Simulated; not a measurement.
# Tb2Se4Li2, PBE: a self-consistent calculation at fixed positions

Program: an electronic-structure code (development build), plane waves with its own PAW datasets. The cell is a known structure type with other elements put in, at an estimated volume. It was generated, and needn't be a real material.

## Input

Lengths are in Å, energies in eV and positions fractional. Keys for the starting density, mixing and convergence are left out.

```yaml
crystal:
  lattice:
    - [4.02747883, 0.0, 0.0]
    - [-2.01373992, 3.48790329, 0.0]
    - [0.0, -4.650531, 13.33341118]
  atoms:
    - { symbol: Tb, position: [0.0, 0.0, 0.0], spin: 6.0 }
    - { symbol: Tb, position: [0.0, 0.0, 0.5], spin: -6.0 }
    - { symbol: Se, position: [0.259, 0.518, 0.3885] }
    - { symbol: Se, position: [0.259, 0.518, 0.8885] }
    - { symbol: Se, position: [0.741, 0.482, 0.1115] }
    - { symbol: Se, position: [0.741, 0.482, 0.6115] }
    - { symbol: Li, position: [0.5, 0.0, 0.25] }
    - { symbol: Li, position: [0.5, 0.0, 0.75] }
kpoints:
  mp_grid: { grid: [5, 6, 2], shift: [0.5, 0.0, 0.0] }
magnetization:
  spin_polarized: true
scf:
  occupations: { method: fermi_dirac }
hamiltonian:
  pseudopotentials: { kind: paw }
  xc: pbe
basis:
  ecutwfc: 420
```

## Result

- Free energy: -42186.0350 eV per cell, -5273.2544 eV per atom (its zero depends on the PAW datasets)
- Energy extrapolated to zero smearing: -42185.9191 eV per cell
- Valence electrons: 108
- k-points at the start of the run: 32
- Spin: collinear
- Total spin moment of the cell: about 0.0 μB

Electrons near each atom are the smooth valence density's integral over a sphere (radii in Å: Tb 1.40, Se 1.40, Li 1.40). The spheres may overlap, only waves up to 11 Å⁻¹ are summed, and the values aren't ionic charges. The spin moments are the program's own, from other spheres that don't overlap.

| Atom | Electrons | Spin moment, μB |
|---|---|---|
| Tb 1 | 16.83 | 5.85 |
| Tb 2 | 16.83 | -5.85 |
| Se 3 | 15.19 | -0.02 |
| Se 4 | 15.19 | 0.02 |
| Se 5 | 15.19 | 0.02 |
| Se 6 | 15.19 | -0.02 |
| Li 7 | 2.32 | 0.00 |
| Li 8 | 2.32 | 0.00 |

Long-wave Fourier components of the smooth valence density, as its integral over the cell times exp(-iG·r), in electrons:

| h k l | d, Å | Re | Im |
|---|---|---|---|
| 0 0 2 | 6.667 | 38.3 | 0.00 |
| 1 0 0 | 3.436 | 18.8 | 0.00 |
| 0 1 -2 | 3.436 | 18.8 | 0.00 |
| 1 -1 0 | 3.436 | 18.8 | 0.00 |
| 0 0 4 | 3.333 | -15.3 | 0.00 |
| 0 1 0 | 3.293 | -17.7 | 0.00 |
| 1 0 -2 | 3.293 | -17.7 | 0.00 |
| 1 -1 2 | 3.293 | -17.7 | 0.00 |
| 1 0 2 | 2.861 | 67.0 | 0.00 |
| 1 -1 -2 | 2.861 | 67.0 | 0.00 |
| 0 1 -4 | 2.861 | 67.0 | 0.00 |
| 0 1 2 | 2.629 | 6.11 | 0.00 |
| 1 0 -4 | 2.629 | 6.11 | 0.00 |
| 1 -1 4 | 2.629 | 6.11 | 0.00 |

This state isn't known to be the ground state. An open f shell has many self-consistent states, and a run often ends in a higher one.
